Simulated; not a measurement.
# Co2O2Br2, r2SCAN0: a self-consistent calculation at fixed positions

Program: an electronic-structure code (development build), plane waves with its own PAW datasets. The cell is a known structure type with other elements put in, at an estimated volume. It was generated, and needn't be a real material.

## Input

Lengths are in Å, energies in eV and positions fractional. Keys for the starting density, mixing and convergence are left out.

```yaml
crystal:
  lattice:
    - [3.822836, 0.0, 0.0]
    - [0.0, 3.198397, 0.0]
    - [0.0, 0.0, 8.273081]
  atoms:
    - { symbol: Co, position: [0.25, 0.25, 0.102], spin: 3.0 }
    - { symbol: Co, position: [0.75, 0.75, 0.898], spin: -3.0 }
    - { symbol: O, position: [0.25, 0.75, 0.965] }
    - { symbol: O, position: [0.75, 0.25, 0.035] }
    - { symbol: Br, position: [0.25, 0.75, 0.32] }
    - { symbol: Br, position: [0.75, 0.25, 0.68] }
kpoints:
  mp_grid: { grid: [5, 6, 2], shift: [0, 0, 0] }
magnetization:
  spin_polarized: true
scf:
  occupations: { method: fermi_dirac }
hamiltonian:
  pseudopotentials: { kind: paw }
  xc: r2scan0
basis:
  ecutwfc: 500
```

## Result

- Free energy: -16979.4263 eV per cell, -2829.9044 eV per atom (its zero depends on the PAW datasets)
- Energy extrapolated to zero smearing: -16979.4263 eV per cell
- Valence electrons: 60
- k-points at the start of the run: 24
- Spin: collinear
- Total spin moment of the cell: about 0.0 μB

Electrons near each atom are the smooth valence density's integral over a sphere (radii in Å: Co 1.39, O 0.95, Br 1.40). The spheres may overlap, only waves up to 11 Å⁻¹ are summed, and the values aren't ionic charges. The spin moments are the program's own, from other spheres that don't overlap.

| Atom | Electrons | Spin moment, μB |
|---|---|---|
| Co 1 | 16.83 | 3.06 |
| Co 2 | 16.83 | -3.06 |
| O 3 | 5.83 | 0.10 |
| O 4 | 5.83 | -0.10 |
| Br 5 | 6.17 | 0.23 |
| Br 6 | 6.17 | -0.23 |

Long-wave Fourier components of the smooth valence density, as its integral over the cell times exp(-iG·r), in electrons:

| h k l | d, Å | Re | Im |
|---|---|---|---|
| 0 0 1 | 8.273 | 31.8 | 0.00 |
| 0 0 2 | 4.136 | 11.7 | 0.00 |
| 1 0 1 | 3.470 | -20.0 | 0.00 |
| 1 0 -1 | 3.470 | 20.0 | 0.00 |
| 0 1 1 | 2.983 | -11.4 | 0.04 |
| 0 1 -1 | 2.983 | 11.4 | -0.04 |
| 1 0 2 | 2.808 | -15.4 | 0.00 |
| 1 0 -2 | 2.808 | 15.4 | 0.00 |
| 0 0 3 | 2.758 | 3.25 | 0.00 |
| 0 1 2 | 2.530 | -27.9 | 0.07 |
| 0 1 -2 | 2.530 | 27.9 | -0.07 |
| 1 1 0 | 2.453 | -10.6 | 0.00 |
| 1 -1 0 | 2.453 | 10.6 | 0.00 |
| 1 1 1 | 2.352 | -11.1 | -0.01 |

This state isn't known to be the ground state. A hybrid can settle in a wrong state on a partly filled d or f shell, so these values are doubtful.
